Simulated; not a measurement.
# Ga2PrPt2, r2SCAN: a self-consistent calculation at fixed positions

Program: an electronic-structure code (development build), plane waves with its own PAW datasets. The cell is a known structure type with other elements put in, at an estimated volume. It was generated, and needn't be a real material.

## Input

Lengths are in Å, energies in eV and positions fractional. Keys for the starting density, mixing and convergence are left out.

```yaml
crystal:
  lattice:
    - [0.0, 4.274125, 0.0]
    - [4.274125, 0.0, 0.0]
    - [2.137062, 2.137062, -4.926524]
  atoms:
    - { symbol: Ga, position: [0.375, 0.375, 0.25] }
    - { symbol: Ga, position: [0.625, 0.625, 0.75] }
    - { symbol: Pr, position: [0.0, 0.0, 0.0] }
    - { symbol: Pt, position: [0.75, 0.25, 0.5] }
    - { symbol: Pt, position: [0.25, 0.75, 0.5] }
kpoints:
  mp_grid: { grid: [5, 5, 4], shift: [0.5, 0.5, 0.0] }
magnetization:
  spin_polarized: false
scf:
  occupations: { method: fermi_dirac, width: 0.1271 }
  lower_state_search: standard
hamiltonian:
  pseudopotentials: { kind: paw }
  xc: r2scan
basis:
  ecutwfc: 500
```

## Result

- Free energy: -39606.2997 eV per cell, -7921.2599 eV per atom (its zero depends on the PAW datasets)
- Energy extrapolated to zero smearing: -39606.0544 eV per cell
- Valence electrons: 75
- k-points at the start of the run: 33
- Spin: not polarised

Electrons near each atom are the smooth valence density's integral over a sphere (radii in Å: Ga 1.40, Pr 1.40, Pt 1.40). The spheres may overlap, only waves up to 11 Å⁻¹ are summed, and the values aren't ionic charges.

| Atom | Electrons |
|---|---|
| Ga 1 | 12.62 |
| Ga 2 | 12.62 |
| Pr 3 | 10.33 |
| Pt 4 | 17.24 |
| Pt 5 | 17.24 |

Long-wave Fourier components of the smooth valence density, as its integral over the cell times exp(-iG·r), in electrons:

| h k l | d, Å | Re | Im |
|---|---|---|---|
| 0 0 1 | 4.926 | -20.5 | 0.00 |
| 0 1 0 | 3.921 | -7.01 | 0.00 |
| 0 1 1 | 3.921 | -7.01 | 0.00 |
| 1 0 0 | 3.921 | -7.01 | 0.00 |
| 1 0 1 | 3.921 | -7.01 | 0.00 |
| 1 1 1 | 3.022 | 1.87 | 0.00 |
| 1 -1 0 | 3.022 | 1.87 | 0.00 |
| 1 0 -1 | 2.604 | 16.2 | 0.00 |
| 0 1 2 | 2.604 | 16.2 | 0.00 |
| 0 1 -1 | 2.604 | 16.2 | 0.00 |
| 1 0 2 | 2.604 | 16.2 | 0.00 |
| 1 1 0 | 2.576 | 22.8 | 0.00 |
| 1 -1 -1 | 2.576 | 22.8 | 0.00 |
| 1 1 2 | 2.576 | 22.8 | 0.00 |

This state isn't known to be the ground state.
